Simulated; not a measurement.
# Te4BiBa2, r2SCAN: a self-consistent calculation at fixed positions

Program: an electronic-structure code (development build), plane waves with its own PAW datasets. The cell is a known structure type with other elements put in, at an estimated volume. It was generated, and needn't be a real material.

## Input

Lengths are in Å, energies in eV and positions fractional. Keys for the starting density, mixing and convergence are left out.

```yaml
crystal:
  lattice:
    - [0.0, 6.607276, 0.0]
    - [6.607276, 0.0, 0.0]
    - [3.303638, 3.303638, -6.710601]
  atoms:
    - { symbol: Te, position: [0.375, 0.375, 0.75] }
    - { symbol: Te, position: [0.625, 0.125, 0.25] }
    - { symbol: Te, position: [0.875, 0.875, 0.75] }
    - { symbol: Te, position: [0.125, 0.625, 0.25] }
    - { symbol: Bi, position: [0.0, 0.0, 0.0] }
    - { symbol: Ba, position: [0.75, 0.25, 0.5] }
    - { symbol: Ba, position: [0.5, 0.5, 0.0] }
kpoints:
  mp_grid: { grid: [3, 3, 3], shift: [0.0, 0.0, 0.0] }
magnetization:
  spin_polarized: false
scf:
  occupations: { method: cold, width: 0.0181 }
  lower_state_search: "off"
hamiltonian:
  pseudopotentials: { kind: paw }
  xc: r2scan
basis:
  ecutwfc: 500
```

## Result

- Free energy: -52320.4502 eV per cell, -7474.3500 eV per atom (its zero depends on the PAW datasets)
- Energy extrapolated to zero smearing: -52320.4500 eV per cell
- Valence electrons: 99
- k-points at the start of the run: 6
- Spin: not polarised

Electrons near each atom are the smooth valence density's integral over a sphere (radii in Å: Te 1.40, Bi 1.40, Ba 1.40). The spheres may overlap, only waves up to 11 Å⁻¹ are summed, and the values aren't ionic charges.

| Atom | Electrons |
|---|---|
| Te 1 | 14.30 |
| Te 2 | 14.30 |
| Te 3 | 14.30 |
| Te 4 | 14.30 |
| Bi 5 | 12.75 |
| Ba 6 | 7.64 |
| Ba 7 | 7.64 |

Long-wave Fourier components of the smooth valence density, as its integral over the cell times exp(-iG·r), in electrons:

| h k l | d, Å | Re | Im |
|---|---|---|---|
| 0 0 1 | 6.711 | 12.8 | 0.00 |
| 0 1 0 | 5.928 | 5.00 | -7.20 |
| 0 1 1 | 5.928 | 5.00 | 7.20 |
| 1 0 0 | 5.928 | 5.00 | 7.20 |
| 1 0 1 | 5.928 | 5.00 | -7.20 |
| 1 1 1 | 4.672 | 10.8 | 0.00 |
| 1 -1 0 | 4.672 | 10.8 | 0.00 |
| 1 1 0 | 3.834 | 19.7 | 45.6 |
| 1 1 2 | 3.834 | 19.7 | -45.6 |
| 1 -1 1 | 3.834 | 19.7 | 45.6 |
| 1 -1 -1 | 3.834 | 19.7 | -45.6 |
| 0 1 2 | 3.704 | 4.52 | -4.71 |
| 0 1 -1 | 3.704 | 4.52 | 4.71 |
| 1 0 2 | 3.704 | 4.52 | 4.71 |

This state isn't known to be the ground state.
